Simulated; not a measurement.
# Ni4Si2O8, PBE +U: a self-consistent calculation at fixed positions

Program: an electronic-structure code (development build), plane waves with its own PAW datasets. The cell matches entry 1529933 of the Crystallography Open Database, at 1.038 times its volume per atom.

## Input

Lengths are in Å, energies in eV and positions fractional. Keys for the starting density, mixing and convergence are left out.

```yaml
crystal:
  lattice:
    - [0.0, 4.04237662, 4.04237662]
    - [4.04237662, 0.0, 4.04237662]
    - [4.04237662, 4.04237662, 0.0]
  atoms:
    - { symbol: Ni, position: [0.5, 0.5, 0.5] }
    - { symbol: Ni, position: [0.0, 0.5, 0.5] }
    - { symbol: Ni, position: [0.5, 0.5, 0.0] }
    - { symbol: Ni, position: [0.5, 0.0, 0.5] }
    - { symbol: Si, position: [0.125, 0.125, 0.125] }
    - { symbol: Si, position: [0.875, 0.875, 0.875] }
    - { symbol: O, position: [0.2434, 0.2434, 0.2434] }
    - { symbol: O, position: [0.2302, 0.7566, 0.7566] }
    - { symbol: O, position: [0.2434, 0.2434, 0.7698] }
    - { symbol: O, position: [0.7566, 0.2302, 0.7566] }
    - { symbol: O, position: [0.7698, 0.2434, 0.2434] }
    - { symbol: O, position: [0.7566, 0.7566, 0.7566] }
    - { symbol: O, position: [0.2434, 0.7698, 0.2434] }
    - { symbol: O, position: [0.7566, 0.7566, 0.2302] }
kpoints:
  mp_grid: { grid: [4, 4, 4], shift: [0.0, 0.0, 0.0] }
magnetization:
  spin_polarized: true
scf:
  occupations: { method: fermi_dirac }
hamiltonian:
  pseudopotentials: { kind: paw }
  xc: pbe
  hubbard:
    projectors: all-electron-ortho-atomic
    sites: [{ species: Ni, l: d, u: 3.43, j: 0.54 }]
basis:
  ecutwfc: 420
```

## Result

- Free energy: -29169.8180 eV per cell, -2083.5584 eV per atom (its zero depends on the PAW datasets)
- Energy extrapolated to zero smearing: -29169.8180 eV per cell
- Valence electrons: 128
- k-points at the start of the run: 36 (the crystal's symmetry wasn't imposed)
- Spin: collinear
- Total spin moment of the cell: about -8.0 μB

Electrons near each atom are the smooth valence density's integral over a sphere (radii in Å: Ni 1.38, Si 1.40, O 0.95). The spheres may overlap, only waves up to 11 Å⁻¹ are summed, and the values aren't ionic charges. The spin moments are the program's own, from other spheres that don't overlap.

| Atom | Electrons | Spin moment, μB |
|---|---|---|
| Ni 1 | 17.58 | -1.65 |
| Ni 2 | 17.58 | -1.65 |
| Ni 3 | 17.58 | -1.65 |
| Ni 4 | 17.58 | -1.65 |
| Si 5 | 6.67 | -0.01 |
| Si 6 | 6.67 | -0.01 |
| O 7 | 5.86 | -0.12 |
| O 8 | 5.86 | -0.12 |
| O 9 | 5.86 | -0.12 |
| O 10 | 5.86 | -0.12 |
| O 11 | 5.86 | -0.12 |
| O 12 | 5.86 | -0.12 |
| O 13 | 5.86 | -0.12 |
| O 14 | 5.86 | -0.12 |

Long-wave Fourier components of the smooth valence density, as its integral over the cell times exp(-iG·r), in electrons:

| h k l | d, Å | Re | Im |
|---|---|---|---|
| 0 0 1 | 4.668 | -25.6 | 0.00 |
| 0 1 0 | 4.668 | -25.6 | 0.00 |
| 1 0 0 | 4.668 | -25.6 | 0.00 |
| 1 1 1 | 4.668 | 25.6 | 0.00 |
| 0 1 -1 | 2.858 | 1.72 | 0.00 |
| 1 0 -1 | 2.858 | 1.72 | 0.00 |
| 1 1 2 | 2.858 | -1.72 | 0.00 |
| 1 2 1 | 2.858 | -1.72 | 0.00 |
| 1 -1 0 | 2.858 | 1.72 | 0.00 |
| 2 1 1 | 2.858 | -1.72 | 0.00 |
| 0 1 2 | 2.438 | -25.4 | 0.00 |
| 0 2 1 | 2.438 | -25.4 | 0.00 |
| 1 0 2 | 2.438 | -25.4 | 0.00 |
| 1 1 -1 | 2.438 | 25.4 | 0.00 |

This state isn't known to be the ground state.
